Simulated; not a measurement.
# Rh4Ga12, PBE +U: a self-consistent calculation at fixed positions

Program: an electronic-structure code (development build), plane waves with its own PAW datasets. The cell is a known structure type with other elements put in, then strained and with its atoms displaced. It was generated, and needn't be a real material.

## Input

Lengths are in Å, energies in eV and positions fractional. Keys for the starting density, mixing and convergence are left out.

```yaml
crystal:
  lattice:
    - [6.339171, -0.050253, -0.01154]
    - [-0.050253, 6.400255, 0.032633]
    - [-0.011955, 0.03381, 6.596676]
  atoms:
    - { symbol: Rh, position: [0.328204, 0.326381, 0.002516] }
    - { symbol: Rh, position: [0.188923, 0.863808, 0.485328] }
    - { symbol: Rh, position: [0.675266, 0.671806, 0.000693] }
    - { symbol: Rh, position: [0.845043, 0.156148, 0.491317] }
    - { symbol: Ga, position: [0.025083, 0.524435, 0.003649] }
    - { symbol: Ga, position: [0.964142, 0.486166, 0.517904] }
    - { symbol: Ga, position: [0.517697, 0.025607, 0.520047] }
    - { symbol: Ga, position: [0.510452, 0.996882, 0.977151] }
    - { symbol: Ga, position: [0.147366, 0.142809, 0.253323] }
    - { symbol: Ga, position: [0.323599, 0.681766, 0.769014] }
    - { symbol: Ga, position: [0.8265, 0.852741, 0.272947] }
    - { symbol: Ga, position: [0.637979, 0.340733, 0.773297] }
    - { symbol: Ga, position: [0.670536, 0.362365, 0.236236] }
    - { symbol: Ga, position: [0.83555, 0.812969, 0.735825] }
    - { symbol: Ga, position: [0.348704, 0.655559, 0.254624] }
    - { symbol: Ga, position: [0.131736, 0.165175, 0.717709] }
kpoints:
  mp_grid: { grid: [3, 3, 3], shift: [0.5, 0.5, 0.5] }
magnetization:
  spin_polarized: false
scf:
  occupations: { method: fermi_dirac }
  lower_state_search: "off"
hamiltonian:
  pseudopotentials: { kind: paw }
  xc: pbe
  hubbard:
    projectors: all-electron-ortho-atomic
    sites: [{ species: Rh, l: d, u_eff: 0.7 }]
basis:
  ecutwfc: 420
```

## Result

- Free energy: -71009.9378 eV per cell, -4438.1211 eV per atom (its zero depends on the PAW datasets)
- Energy extrapolated to zero smearing: -71009.8551 eV per cell
- Valence electrons: 224
- k-points at the start of the run: 14
- Spin: not polarised

Electrons near each atom are the smooth valence density's integral over a sphere (radii in Å: Rh 1.40, Ga 1.40). The spheres may overlap, only waves up to 11 Å⁻¹ are summed, and the values aren't ionic charges.

| Atom | Electrons |
|---|---|
| Rh 1 | 16.70 |
| Rh 2 | 16.74 |
| Rh 3 | 16.84 |
| Rh 4 | 16.98 |
| Ga 5 | 12.29 |
| Ga 6 | 12.26 |
| Ga 7 | 12.42 |
| Ga 8 | 12.24 |
| Ga 9 | 12.35 |
| Ga 10 | 12.14 |
| Ga 11 | 12.23 |
| Ga 12 | 12.12 |
| Ga 13 | 12.16 |
| Ga 14 | 12.28 |
| Ga 15 | 12.16 |
| Ga 16 | 12.23 |

Eigenvalues of the Hubbard occupation matrices (for one spin):

- Rh 1 4d: 0.80 0.81 0.85 0.86 0.90
- Rh 2 4d: 0.81 0.81 0.86 0.87 0.90
- Rh 3 4d: 0.81 0.82 0.85 0.85 0.91
- Rh 4 4d: 0.82 0.82 0.85 0.85 0.91

Long-wave Fourier components of the smooth valence density, as the integral over the cell of the density times exp(-iG·r), in electrons:

| h k l | d, Å | Re | Im |
|---|---|---|---|
| 0 0 1 | 6.596 | -1.43 | 1.32 |
| 0 1 0 | 6.399 | 3.76 | 0.43 |
| 1 0 0 | 6.339 | 1.00 | 3.10 |
| 0 1 1 | 4.617 | -34.1 | 4.25 |
| 1 0 -1 | 4.579 | -30.4 | -0.64 |
| 0 1 -1 | 4.570 | -33.6 | 4.37 |
| 1 0 1 | 4.562 | -29.9 | -4.16 |
| 1 -1 0 | 4.539 | -1.80 | -0.76 |
| 1 1 0 | 4.468 | -4.70 | -4.93 |
| 1 -1 -1 | 3.756 | 27.5 | 5.23 |
| 1 -1 1 | 3.723 | 31.7 | -5.68 |
| 1 1 1 | 3.708 | -36.9 | 1.12 |
| 1 1 -1 | 3.692 | -31.0 | 15.5 |
| 0 0 2 | 3.298 | 9.24 | 2.29 |

This state isn't known to be the ground state.
